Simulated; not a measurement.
# C6Sc2Al6, PBE: a self-consistent calculation at fixed positions

Program: an electronic-structure code (development build), plane waves with its own PAW datasets. The cell is strained, with displaced atoms. It was generated, and needn't be a real material.

## Input

Lengths are in Å, energies in eV and positions fractional. Keys for the starting density, mixing and convergence are left out.

```yaml
crystal:
  lattice:
    - [3.35806, 0.061676, 0.07875]
    - [-1.625617, 2.8329, 0.013464]
    - [0.393774, 0.305083, 16.311987]
  atoms:
    - { symbol: C, position: [0.320864, 0.656199, 0.249473] }
    - { symbol: C, position: [0.671218, 0.32894, 0.750253] }
    - { symbol: C, position: [0.330696, 0.65734, 0.59024] }
    - { symbol: C, position: [0.681711, 0.355049, 0.091138] }
    - { symbol: C, position: [0.335328, 0.682087, 0.909193] }
    - { symbol: C, position: [0.704836, 0.343531, 0.416326] }
    - { symbol: Sc, position: [0.984986, 0.983178, 0.001431] }
    - { symbol: Sc, position: [0.000395, 0.993348, 0.500943] }
    - { symbol: Al, position: [0.342317, 0.652808, 0.128175] }
    - { symbol: Al, position: [0.664481, 0.333234, 0.632249] }
    - { symbol: Al, position: [0.313248, 0.651249, 0.372791] }
    - { symbol: Al, position: [0.667474, 0.330802, 0.874949] }
    - { symbol: Al, position: [0.322451, 0.672843, 0.754095] }
    - { symbol: Al, position: [0.702201, 0.363735, 0.251308] }
kpoints:
  mp_grid: { grid: [6, 6, 2], shift: [0.5, 0.0, 0.0] }
magnetization:
  spin_polarized: false
scf:
  occupations: { method: fermi_dirac }
  lower_state_search: "off"
hamiltonian:
  pseudopotentials: { kind: paw }
  xc: pbe
basis:
  ecutwfc: 420
```

## Result

- Free energy: -9005.8808 eV per cell, -643.2772 eV per atom (its zero depends on the PAW datasets)
- Energy extrapolated to zero smearing: -9005.8641 eV per cell
- Valence electrons: 64
- k-points at the start of the run: 36
- Spin: not polarised

Electrons near each atom are the smooth valence density's integral over a sphere (radii in Å: C 1.06, Sc 1.40, Al 1.40). The spheres may overlap, only waves up to 11 Å⁻¹ are summed, and the values aren't ionic charges.

| Atom | Electrons |
|---|---|
| C 1 | 4.22 |
| C 2 | 4.23 |
| C 3 | 3.90 |
| C 4 | 3.96 |
| C 5 | 3.96 |
| C 6 | 3.93 |
| Sc 7 | 9.87 |
| Sc 8 | 9.88 |
| Al 9 | 3.13 |
| Al 10 | 3.07 |
| Al 11 | 3.00 |
| Al 12 | 3.11 |
| Al 13 | 3.11 |
| Al 14 | 3.11 |

Long-wave Fourier components of the smooth valence density, as its integral over the cell times exp(-iG·r), in electrons:

| h k l | d, Å | Re | Im |
|---|---|---|---|
| 0 0 1 | 16.290 | 0.03 | 0.13 |
| 0 0 2 | 8.145 | 13.9 | -0.31 |
| 0 0 3 | 5.430 | -0.55 | -0.16 |
| 0 0 4 | 4.073 | 12.1 | -0.05 |
| 0 0 5 | 3.258 | -0.24 | -0.61 |
| 1 0 0 | 2.939 | 4.68 | 0.88 |
| 1 0 1 | 2.923 | -0.59 | -0.19 |
| 1 0 -1 | 2.863 | -0.30 | 1.15 |
| 0 1 0 | 2.861 | 3.12 | 1.08 |
| 1 -1 0 | 2.849 | 3.21 | -0.15 |
| 0 1 1 | 2.835 | 0.44 | 1.23 |
| 1 0 2 | 2.819 | 12.8 | 1.06 |
| 1 -1 1 | 2.817 | 0.48 | -0.25 |
| 0 1 -1 | 2.801 | -0.13 | 0.13 |

This state isn't known to be the ground state.
